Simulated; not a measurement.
# O8ZnW2Eu2, r2SCAN: a self-consistent calculation at fixed positions

Program: an electronic-structure code (development build), plane waves with its own PAW datasets. The cell is a known structure type with other elements put in, at an estimated volume. It was generated, and needn't be a real material.

## Input

Lengths are in Å, energies in eV and positions fractional. Keys for the starting density, mixing and convergence are left out.

```yaml
crystal:
  lattice:
    - [5.533027, 0.0, 0.0]
    - [2.726032, 5.719676, 0.0]
    - [-0.168493, 2.49835, 6.120753]
  atoms:
    - { symbol: O, position: [0.033, 0.2413, 0.9237] }
    - { symbol: O, position: [0.967, 0.7587, 0.0763] }
    - { symbol: Zn, position: [0.5, 0.0, 0.0] }
    - { symbol: W, position: [0.7374, 0.5335, 0.6644] }
    - { symbol: W, position: [0.2626, 0.4665, 0.3356] }
    - { symbol: O, position: [0.5492, 0.2783, 0.6668] }
    - { symbol: O, position: [0.4508, 0.7217, 0.3332] }
    - { symbol: O, position: [0.9554, 0.726, 0.5409] }
    - { symbol: O, position: [0.0446, 0.274, 0.4591] }
    - { symbol: O, position: [0.4868, 0.7506, 0.8065] }
    - { symbol: O, position: [0.5132, 0.2494, 0.1935] }
    - { symbol: Eu, position: [0.977, 0.074, 0.257] }
    - { symbol: Eu, position: [0.023, 0.926, 0.743] }
kpoints:
  mp_grid: { grid: [4, 4, 3], shift: [0.5, 0.0, 0.5] }
magnetization:
  spin_polarized: false
scf:
  occupations: { method: fermi_dirac }
  lower_state_search: standard
hamiltonian:
  pseudopotentials: { kind: paw }
  xc: r2scan
basis:
  ecutwfc: 500
```

## Result

- Free energy: -46220.1901 eV per cell, -3555.3992 eV per atom (its zero depends on the PAW datasets)
- Energy extrapolated to zero smearing: -46219.9496 eV per cell
- Valence electrons: 122
- k-points at the start of the run: 24
- Spin: not polarised

Electrons near each atom are the smooth valence density's integral over a sphere (radii in Å: O 0.95, Zn 1.40, W 1.40, Eu 1.40). The spheres may overlap, only waves up to 11 Å⁻¹ are summed, and the values aren't ionic charges.

| Atom | Electrons |
|---|---|
| O 1 | 5.68 |
| O 2 | 5.68 |
| Zn 3 | 10.80 |
| W 4 | 12.21 |
| W 5 | 12.21 |
| O 6 | 5.58 |
| O 7 | 5.58 |
| O 8 | 5.70 |
| O 9 | 5.70 |
| O 10 | 5.64 |
| O 11 | 5.64 |
| Eu 12 | 14.89 |
| Eu 13 | 14.89 |

Long-wave Fourier components of the smooth valence density, as its integral over the cell times exp(-iG·r), in electrons:

| h k l | d, Å | Re | Im |
|---|---|---|---|
| 0 0 1 | 6.121 | -4.99 | 0.00 |
| 0 1 0 | 5.295 | 10.4 | 0.00 |
| 0 1 1 | 5.061 | 8.54 | 0.00 |
| 1 1 0 | 4.908 | 11.8 | 0.00 |
| 1 0 0 | 4.897 | 14.1 | 0.00 |
| 1 0 -1 | 4.253 | 5.32 | 0.00 |
| 1 1 1 | 4.152 | 3.86 | 0.00 |
| 1 1 -1 | 3.571 | -19.6 | 0.00 |
| 1 0 1 | 3.503 | -21.2 | 0.00 |
| 0 1 -1 | 3.417 | 30.0 | 0.00 |
| 0 1 2 | 3.231 | -0.63 | 0.00 |
| 1 -1 -1 | 3.109 | -31.2 | 0.00 |
| 1 2 1 | 3.074 | -33.3 | 0.00 |
| 0 0 2 | 3.060 | -16.4 | 0.00 |

This state isn't known to be the ground state.
